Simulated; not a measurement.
# Rb2O4Nd2, PBE: a self-consistent calculation at fixed positions

Program: an electronic-structure code (development build), plane waves with its own PAW datasets. The cell is a known structure type with other elements put in, at an estimated volume. It was generated, and needn't be a real material.

## Input

Lengths are in Å, energies in eV and positions fractional. Keys for the starting density, mixing and convergence are left out.

```yaml
crystal:
  lattice:
    - [7.11195635, 0.0, 0.0]
    - [-1.77798959, 3.07956868, 0.0]
    - [-1.77798959, 1.02652323, 6.60785618]
  atoms:
    - { symbol: Rb, position: [0.0, 0.0, 0.0] }
    - { symbol: Rb, position: [0.5, 0.0, 0.0] }
    - { symbol: O, position: [0.1115, 0.777, 0.669] }
    - { symbol: O, position: [0.6115, 0.777, 0.669] }
    - { symbol: O, position: [0.3885, 0.223, 0.331] }
    - { symbol: O, position: [0.8885, 0.223, 0.331] }
    - { symbol: Nd, position: [0.25, 0.5, 0.5] }
    - { symbol: Nd, position: [0.75, 0.5, 0.5] }
kpoints:
  mp_grid: { grid: [3, 6, 3], shift: [0.0, 0.5, 0.0] }
magnetization:
  spin_polarized: true
scf:
  occupations: { method: gaussian, width: 0.2526 }
hamiltonian:
  pseudopotentials: { kind: paw }
  xc: pbe
basis:
  ecutwfc: 420
```

## Result

- Free energy: -23476.5520 eV per cell, -2934.5690 eV per atom (its zero depends on the PAW datasets)
- Energy extrapolated to zero smearing: -23476.5195 eV per cell
- Valence electrons: 70
- k-points at the start of the run: 27
- Spin: collinear
- Total spin moment of the cell: about 6.0 μB

Electrons near each atom are the smooth valence density's integral over a sphere (radii in Å: Rb 1.40, O 0.95, Nd 1.40). The spheres may overlap, only waves up to 11 Å⁻¹ are summed, and the values aren't ionic charges. The spin moments are the program's own, from other spheres that don't overlap.

| Atom | Electrons | Spin moment, μB |
|---|---|---|
| Rb 1 | 7.50 | 0.00 |
| Rb 2 | 7.50 | 0.00 |
| O 3 | 5.67 | -0.04 |
| O 4 | 5.67 | -0.04 |
| O 5 | 5.67 | -0.04 |
| O 6 | 5.67 | -0.04 |
| Nd 7 | 11.75 | 2.88 |
| Nd 8 | 11.75 | 2.88 |

Long-wave Fourier components of the smooth valence density, as its integral over the cell times exp(-iG·r), in electrons:

| h k l | d, Å | Re | Im |
|---|---|---|---|
| 0 0 1 | 6.608 | -19.9 | 0.00 |
| 0 0 2 | 3.304 | 13.8 | 0.00 |
| 2 -1 -1 | 3.043 | -1.78 | 0.00 |
| 0 1 0 | 3.043 | -1.78 | 0.00 |
| 2 0 0 | 3.043 | -1.78 | 0.00 |
| 2 -1 0 | 2.941 | 3.96 | 0.00 |
| 0 1 1 | 2.941 | 3.96 | 0.00 |
| 2 0 -1 | 2.941 | 3.96 | 0.00 |
| 0 1 -1 | 2.616 | 30.8 | 0.00 |
| 2 -1 -2 | 2.616 | 30.8 | 0.00 |
| 2 0 1 | 2.616 | 30.8 | 0.00 |
| 2 -1 1 | 2.432 | 7.67 | 0.00 |
| 0 1 2 | 2.432 | 7.67 | 0.00 |
| 2 0 -2 | 2.432 | 7.67 | 0.00 |

This state isn't known to be the ground state. An open f shell has many self-consistent states, and a run often ends in a higher one.
